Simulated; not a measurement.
# LaSi2Pd2, PBE with spin-orbit coupling: a self-consistent calculation at fixed positions

Program: an electronic-structure code (development build), plane waves with its own PAW datasets. The cell is a known structure type with other elements put in, at an estimated volume. It was generated, and needn't be a real material.

## Input

Lengths are in Å, energies in eV and positions fractional. Keys for the starting density, mixing and convergence are left out.

```yaml
crystal:
  lattice:
    - [0.0, 4.258977, 0.0]
    - [4.258977, 0.0, 0.0]
    - [2.129488, 2.129488, -4.980705]
  atoms:
    - { symbol: La, position: [0.0, 0.0, 0.0] }
    - { symbol: Si, position: [0.3726, 0.3726, 0.2548] }
    - { symbol: Si, position: [0.6274, 0.6274, 0.7452] }
    - { symbol: Pd, position: [0.75, 0.25, 0.5] }
    - { symbol: Pd, position: [0.25, 0.75, 0.5] }
kpoints:
  mp_grid: { grid: [5, 5, 4], shift: [0.5, 0.5, 0.5] }
magnetization:
  noncollinear: true
  spin_orbit: true
scf:
  occupations: { method: fermi_dirac }
hamiltonian:
  pseudopotentials: { kind: paw_fr }
  xc: pbe
basis:
  ecutwfc: 420
```

## Result

- Free energy: -21481.4835 eV per cell, -4296.2967 eV per atom (its zero depends on the PAW datasets)
- Energy extrapolated to zero smearing: -21481.4355 eV per cell
- Valence electrons: 55
- k-points at the start of the run: 30
- Spin: spinor wavefunctions, with every site's spin moment under 0.01 μB

Electrons near each atom are the smooth valence density's integral over a sphere (radii in Å: La 1.40, Si 1.40, Pd 1.40). The spheres may overlap, only waves up to 11 Å⁻¹ are summed, and the values aren't ionic charges.

| Atom | Electrons |
|---|---|
| La 1 | 8.21 |
| Si 2 | 3.61 |
| Si 3 | 3.61 |
| Pd 4 | 17.56 |
| Pd 5 | 17.56 |

Long-wave Fourier components of the smooth valence density, as its integral over the cell times exp(-iG·r), in electrons:

| h k l | d, Å | Re | Im |
|---|---|---|---|
| 0 0 1 | 4.981 | -23.2 | 0.00 |
| 0 1 0 | 3.916 | 3.16 | 0.00 |
| 0 1 1 | 3.916 | 3.16 | 0.00 |
| 1 0 0 | 3.916 | 3.16 | 0.00 |
| 1 0 1 | 3.916 | 3.16 | 0.00 |
| 1 -1 0 | 3.012 | -17.3 | 0.00 |
| 1 1 1 | 3.012 | -17.3 | 0.00 |
| 0 1 2 | 2.619 | 4.01 | 0.00 |
| 0 1 -1 | 2.619 | 4.02 | 0.00 |
| 1 0 2 | 2.619 | 4.01 | 0.00 |
| 1 0 -1 | 2.619 | 4.02 | 0.00 |
| 1 -1 1 | 2.577 | 23.2 | 0.00 |
| 1 -1 -1 | 2.577 | 23.2 | 0.00 |
| 1 1 0 | 2.577 | 23.2 | 0.00 |

This state isn't known to be the ground state.
